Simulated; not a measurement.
# FeF3V, PBE with spin-orbit coupling: a self-consistent calculation at fixed positions

Program: an electronic-structure code (development build), plane waves with its own PAW datasets. The cell is a known structure type with other elements put in, at an estimated volume. It was generated, and needn't be a real material.

## Input

Lengths are in Å, energies in eV and positions fractional. Keys for the starting density, mixing and convergence are left out.

```yaml
crystal:
  lattice:
    - [3.68984574, 0.0, 0.0]
    - [0.0, 3.68984574, 0.0]
    - [0.0, 0.0, 3.68984574]
  atoms:
    - { symbol: Fe, position: [0.5, 0.5, 0.5], spin: 4, spin_axis: [1.0, 0.0, 0.0] }
    - { symbol: F, position: [0.5, 0.5, 0.0] }
    - { symbol: F, position: [0.0, 0.5, 0.5] }
    - { symbol: F, position: [0.5, 0.0, 0.5] }
    - { symbol: V, position: [0.0, 0.0, 0.0], spin: 2, spin_axis: [1.0, 0.0, 0.0] }
kpoints:
  mp_grid: { grid: [5, 5, 5], shift: [0.0, 0.0, 0.0] }
magnetization:
  noncollinear: true
  spin_orbit: true
scf:
  occupations: { method: fermi_dirac, width: 0.0106 }
hamiltonian:
  pseudopotentials: { kind: paw_fr }
  xc: pbe
basis:
  ecutwfc: 420
```

## Result

The moments were held by a constraint that the input above leaves out: spin_locking {"lock_directions": true}.

- Free energy: -9813.3985 eV per cell, -1962.6797 eV per atom (its zero depends on the PAW datasets)
- Energy extrapolated to zero smearing: -9813.3970 eV per cell
- Valence electrons: 50
- k-points at the start of the run: 18
- Spin: spinor wavefunctions
- Total spin moment of the cell: about (6.8, 0.0, 0.0) μB

Electrons near each atom are the smooth valence density's integral over a sphere (radii in Å: Fe 1.40, F 0.96, V 1.40). The spheres may overlap, only waves up to 11 Å⁻¹ are summed, and the values aren't ionic charges. The spin moments are the program's own, under a smooth weight round each atom that overlaps its neighbours', so an atom can show some of a neighbour's spin and they needn't add up to the total.

| Atom | Electrons | Spin moment (x, y, z), μB |
|---|---|---|
| Fe 1 | 17.54 | 2.63, 0.00, 0.00 |
| F 2 | 6.83 | 0.56, 0.00, 0.00 |
| F 3 | 6.83 | 0.55, 0.00, 0.00 |
| F 4 | 6.83 | 0.56, 0.00, 0.00 |
| V 5 | 11.75 | 2.94, 0.00, 0.00 |

Long-wave Fourier components of the smooth valence density, as its integral over the cell times exp(-iG·r), in electrons:

| h k l | d, Å | Re | Im |
|---|---|---|---|
| 0 0 1 | 3.690 | -8.96 | 0.00 |
| 0 1 0 | 3.690 | -8.96 | 0.00 |
| 1 0 0 | 3.690 | -8.96 | 0.00 |
| 0 1 1 | 2.609 | 13.2 | 0.00 |
| 0 1 -1 | 2.609 | 13.2 | 0.00 |
| 1 0 1 | 2.609 | 13.2 | 0.00 |
| 1 0 -1 | 2.609 | 13.2 | 0.00 |
| 1 1 0 | 2.609 | 13.2 | 0.00 |
| 1 -1 0 | 2.609 | 13.2 | 0.00 |
| 1 1 1 | 2.130 | 10.1 | 0.00 |
| 1 1 -1 | 2.130 | 10.1 | 0.00 |
| 1 -1 1 | 2.130 | 10.1 | 0.00 |
| 1 -1 -1 | 2.130 | 10.1 | 0.00 |
| 0 0 2 | 1.845 | 24.1 | 0.00 |
